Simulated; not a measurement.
# Zn2Au2, HSE06: a self-consistent calculation at fixed positions

Program: an electronic-structure code (development build), plane waves with its own PAW datasets. The cell is a known structure type with other elements put in, then strained and with its atoms displaced. It was generated, and needn't be a real material.

## Input

Lengths are in Å, energies in eV and positions fractional. Keys for the starting density, mixing and convergence are left out.

```yaml
crystal:
  lattice:
    - [4.346424, -0.004948, -0.065226]
    - [-0.004948, 4.157267, -0.028781]
    - [-0.053231, -0.023488, 3.453194]
  atoms:
    - { symbol: Zn, position: [0.979146, 0.486623, 0.519202] }
    - { symbol: Zn, position: [0.502938, 0.028344, 0.510192] }
    - { symbol: Au, position: [0.996875, 0.007777, 0.987798] }
    - { symbol: Au, position: [0.526155, 0.522445, 0.943095] }
kpoints:
  mp_grid: { grid: [3, 3, 4], shift: [0, 0, 0] }
magnetization:
  spin_polarized: false
scf:
  occupations: { method: fermi_dirac }
hamiltonian:
  pseudopotentials: { kind: paw }
  xc: hse06
basis:
  ecutwfc: 420
```

## Result

The hybrid ran on the mesh above. Its free energy and density were then corrected to a 4×4×5 mesh, by adding the change that a PBE run showed between the two meshes.

- Free energy: -32943.0864 eV per cell, -8235.7716 eV per atom (its zero depends on the PAW datasets)
- Valence electrons: 62
- k-points at the start of the run: 19
- Spin: not polarised

Electrons near each atom are the smooth valence density's integral over a sphere (radii in Å: Zn 1.40, Au 1.40). The spheres may overlap, only waves up to 11 Å⁻¹ are summed, and the values aren't ionic charges.

| Atom | Electrons |
|---|---|
| Zn 1 | 11.40 |
| Zn 2 | 11.36 |
| Au 3 | 17.96 |
| Au 4 | 18.00 |

Long-wave Fourier components of the smooth valence density, as its integral over the cell times exp(-iG·r), in electrons:

| h k l | d, Å | Re | Im |
|---|---|---|---|
| 1 0 0 | 4.345 | 0.12 | 4.22 |
| 0 1 0 | 4.157 | 0.01 | -1.22 |
| 0 0 1 | 3.452 | 7.30 | 7.31 |
| 1 -1 0 | 3.008 | 6.72 | -1.22 |
| 1 1 0 | 3.000 | 6.40 | -4.04 |
| 1 0 -1 | 2.744 | 1.69 | 3.14 |
| 0 1 -1 | 2.674 | 1.09 | 6.22 |
| 1 0 1 | 2.663 | 0.12 | -1.76 |
| 0 1 1 | 2.638 | 0.47 | -0.36 |
| 1 1 -1 | 2.300 | 29.3 | -4.87 |
| 1 -1 -1 | 2.280 | 30.4 | -0.52 |
| 1 -1 1 | 2.255 | 30.4 | 4.16 |
| 1 1 1 | 2.230 | 30.3 | -0.30 |
| 2 0 0 | 2.172 | 29.0 | -0.76 |

This state isn't known to be the ground state.
